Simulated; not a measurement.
# NGeLa3, PBE: a self-consistent calculation at fixed positions

Program: an electronic-structure code (development build), plane waves with its own PAW datasets. The cell is a known structure type with other elements put in, then strained and with its atoms displaced. It was generated, and needn't be a real material.

## Input

Lengths are in Å, energies in eV and positions fractional. Keys for the starting density, mixing and convergence are left out.

```yaml
crystal:
  lattice:
    - [5.102312, 0.041137, 0.052501]
    - [0.041137, 5.131123, -0.014063]
    - [0.052501, -0.014063, 5.179314]
  atoms:
    - { symbol: "N", position: [0.997411, 0.978869, 0.99974] }
    - { symbol: Ge, position: [0.499845, 0.502932, 0.497716] }
    - { symbol: La, position: [0.017687, 0.516859, 0.501605] }
    - { symbol: La, position: [0.492808, 0.009117, 0.500203] }
    - { symbol: La, position: [0.524114, 0.517192, 0.989191] }
kpoints:
  mp_grid: { grid: [4, 4, 4], shift: [0.0, 0.0, 0.0] }
magnetization:
  spin_polarized: false
scf:
  occupations: { method: fermi_dirac }
  lower_state_search: "off"
hamiltonian:
  pseudopotentials: { kind: paw }
  xc: pbe
basis:
  ecutwfc: 420
```

## Result

- Free energy: -23423.5666 eV per cell, -4684.7133 eV per atom (its zero depends on the PAW datasets)
- Energy extrapolated to zero smearing: -23423.4984 eV per cell
- Valence electrons: 52
- k-points at the start of the run: 36
- Spin: not polarised

Electrons near each atom are the smooth valence density's integral over a sphere (radii in Å: N 1.02, Ge 1.40, La 1.40). The spheres may overlap, only waves up to 11 Å⁻¹ are summed, and the values aren't ionic charges.

| Atom | Electrons |
|---|---|
| N 1 | 4.25 |
| Ge 2 | 14.07 |
| La 3 | 8.52 |
| La 4 | 8.51 |
| La 5 | 8.48 |

Long-wave Fourier components of the smooth valence density, as its integral over the cell times exp(-iG·r), in electrons:

| h k l | d, Å | Re | Im |
|---|---|---|---|
| 0 0 1 | 5.178 | -15.4 | 0.43 |
| 0 1 0 | 5.131 | -15.2 | 2.01 |
| 1 0 0 | 5.101 | -15.2 | 0.02 |
| 1 0 1 | 3.672 | 9.66 | 1.58 |
| 0 1 -1 | 3.655 | 9.64 | 0.89 |
| 1 1 0 | 3.647 | 9.51 | 0.25 |
| 0 1 1 | 3.634 | 9.55 | 0.38 |
| 1 0 -1 | 3.597 | 9.75 | 1.84 |
| 1 -1 0 | 3.588 | 9.60 | -0.96 |
| 1 1 1 | 2.997 | 5.47 | -1.21 |
| 1 -1 1 | 2.975 | 5.51 | -0.27 |
| 1 1 -1 | 2.967 | 5.17 | -1.37 |
| 1 -1 -1 | 2.924 | 5.17 | -0.46 |
| 0 0 2 | 2.589 | 20.6 | 0.55 |

This state isn't known to be the ground state.
